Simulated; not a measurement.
# Pb2F2Sb2, Hartree-Fock: a self-consistent calculation at fixed positions

Program: an electronic-structure code (development build), plane waves with its own PAW datasets. The cell is a known structure type with other elements put in, at an estimated volume. It was generated, and needn't be a real material.

## Input

Lengths are in Å, energies in eV and positions fractional. Keys for the starting density, mixing and convergence are left out.

```yaml
crystal:
  lattice:
    - [4.176892, 0.0, 0.0]
    - [0.0, 4.176892, 0.0]
    - [0.0, 0.0, 7.363177]
  atoms:
    - { symbol: Pb, position: [0.0, 0.5, 0.208] }
    - { symbol: Pb, position: [0.5, 0.0, 0.792] }
    - { symbol: F, position: [0.0, 0.5, 0.65] }
    - { symbol: F, position: [0.5, 0.0, 0.35] }
    - { symbol: Sb, position: [0.0, 0.0, 0.0] }
    - { symbol: Sb, position: [0.5, 0.5, 0.0] }
kpoints:
  mp_grid: { grid: [3, 3, 2], shift: [0, 0, 0] }
magnetization:
  spin_polarized: false
scf:
  occupations: { method: fermi_dirac }
hamiltonian:
  pseudopotentials: { kind: paw }
  xc: hf
basis:
  ecutwfc: 420
```

## Result

The hybrid ran on the mesh above. Its free energy and density were then corrected to a 4×4×3 mesh, by adding the change that a PBE run showed between the two meshes.

- Free energy: -37976.0958 eV per cell, -6329.3493 eV per atom (its zero depends on the PAW datasets)
- Valence electrons: 72
- k-points at the start of the run: 6
- Spin: not polarised

Electrons near each atom are the smooth valence density's integral over a sphere (radii in Å: Pb 1.40, F 0.96, Sb 1.40). The spheres may overlap, only waves up to 11 Å⁻¹ are summed, and the values aren't ionic charges.

| Atom | Electrons |
|---|---|
| Pb 1 | 12.32 |
| Pb 2 | 12.32 |
| F 3 | 6.77 |
| F 4 | 6.77 |
| Sb 5 | 13.63 |
| Sb 6 | 13.63 |

Long-wave Fourier components of the smooth valence density, as its integral over the cell times exp(-iG·r), in electrons:

| h k l | d, Å | Re | Im |
|---|---|---|---|
| 0 0 1 | 7.363 | 24.9 | 0.00 |
| 0 0 2 | 3.682 | 1.50 | 0.00 |
| 0 1 1 | 3.633 | 0.00 | 7.03 |
| 0 1 -1 | 3.633 | 0.00 | -7.03 |
| 1 0 1 | 3.633 | 0.00 | -7.03 |
| 1 0 -1 | 3.633 | 0.00 | 7.03 |
| 1 1 0 | 2.954 | -8.40 | 0.00 |
| 1 -1 0 | 2.954 | -8.40 | 0.00 |
| 0 1 2 | 2.762 | 0.00 | 17.4 |
| 0 1 -2 | 2.762 | 0.00 | -17.4 |
| 1 0 2 | 2.762 | 0.00 | -17.4 |
| 1 0 -2 | 2.762 | 0.00 | 17.4 |
| 1 1 1 | 2.741 | 19.1 | 0.00 |
| 1 1 -1 | 2.741 | 19.1 | 0.00 |

This state isn't known to be the ground state.
